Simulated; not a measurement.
# Bi2IF4Lu, r2SCAN: a self-consistent calculation at fixed positions

Program: an electronic-structure code (development build), plane waves with its own PAW datasets. The cell is a known structure type with other elements put in, then strained and with its atoms displaced. It was generated, and needn't be a real material.

## Input

Lengths are in Å, energies in eV and positions fractional. Keys for the starting density, mixing and convergence are left out.

```yaml
crystal:
  lattice:
    - [3.985652, 0.112958, 0.022169]
    - [0.112958, 3.938005, 0.043233]
    - [0.054655, 0.106584, 9.492183]
  atoms:
    - { symbol: Bi, position: [0.500766, 0.490863, 0.738453] }
    - { symbol: Bi, position: [0.511689, 0.519702, 0.257141] }
    - { symbol: I, position: [0.016816, 0.979865, 0.504908] }
    - { symbol: F, position: [0.472219, 0.966158, 0.866832] }
    - { symbol: F, position: [0.993676, 0.495941, 0.866767] }
    - { symbol: F, position: [0.51673, 0.997048, 0.128816] }
    - { symbol: F, position: [0.025752, 0.500048, 0.143983] }
    - { symbol: Lu, position: [0.035238, 0.99536, 0.999301] }
kpoints:
  mp_grid: { grid: [5, 5, 2], shift: [0.0, 0.0, 0.0] }
magnetization:
  spin_polarized: false
scf:
  occupations: { method: fermi_dirac }
  lower_state_search: "off"
hamiltonian:
  pseudopotentials: { kind: paw }
  xc: r2scan
basis:
  ecutwfc: 500
```

## Result

- Free energy: -50333.9110 eV per cell, -6291.7389 eV per atom (its zero depends on the PAW datasets)
- Energy extrapolated to zero smearing: -50333.8396 eV per cell
- Valence electrons: 100
- k-points at the start of the run: 26
- Spin: not polarised

Electrons near each atom are the smooth valence density's integral over a sphere (radii in Å: Bi 1.40, I 1.40, F 0.96, Lu 1.40). The spheres may overlap, only waves up to 11 Å⁻¹ are summed, and the values aren't ionic charges.

| Atom | Electrons |
|---|---|
| Bi 1 | 12.75 |
| Bi 2 | 12.79 |
| I 3 | 15.04 |
| F 4 | 6.81 |
| F 5 | 6.79 |
| F 6 | 6.80 |
| F 7 | 6.79 |
| Lu 8 | 22.78 |

Long-wave Fourier components of the smooth valence density, as its integral over the cell times exp(-iG·r), in electrons:

| h k l | d, Å | Re | Im |
|---|---|---|---|
| 0 0 1 | 9.490 | 24.0 | 0.41 |
| 0 0 2 | 4.745 | 9.14 | -1.14 |
| 1 0 0 | 3.981 | 11.2 | -5.96 |
| 0 1 0 | 3.933 | 11.6 | 3.97 |
| 1 0 1 | 3.684 | 8.40 | -3.44 |
| 0 1 1 | 3.661 | 9.53 | 0.48 |
| 1 0 -1 | 3.657 | 6.38 | -3.85 |
| 0 1 -1 | 3.605 | 7.65 | -0.83 |
| 0 0 3 | 3.163 | -8.06 | 1.92 |
| 1 0 2 | 3.065 | 42.4 | -5.06 |
| 0 1 2 | 3.061 | 43.3 | 0.90 |
| 1 0 -2 | 3.034 | 41.2 | -5.46 |
| 0 1 -2 | 2.996 | 44.6 | 1.46 |
| 1 1 0 | 2.881 | 20.3 | -5.13 |

This state isn't known to be the ground state.
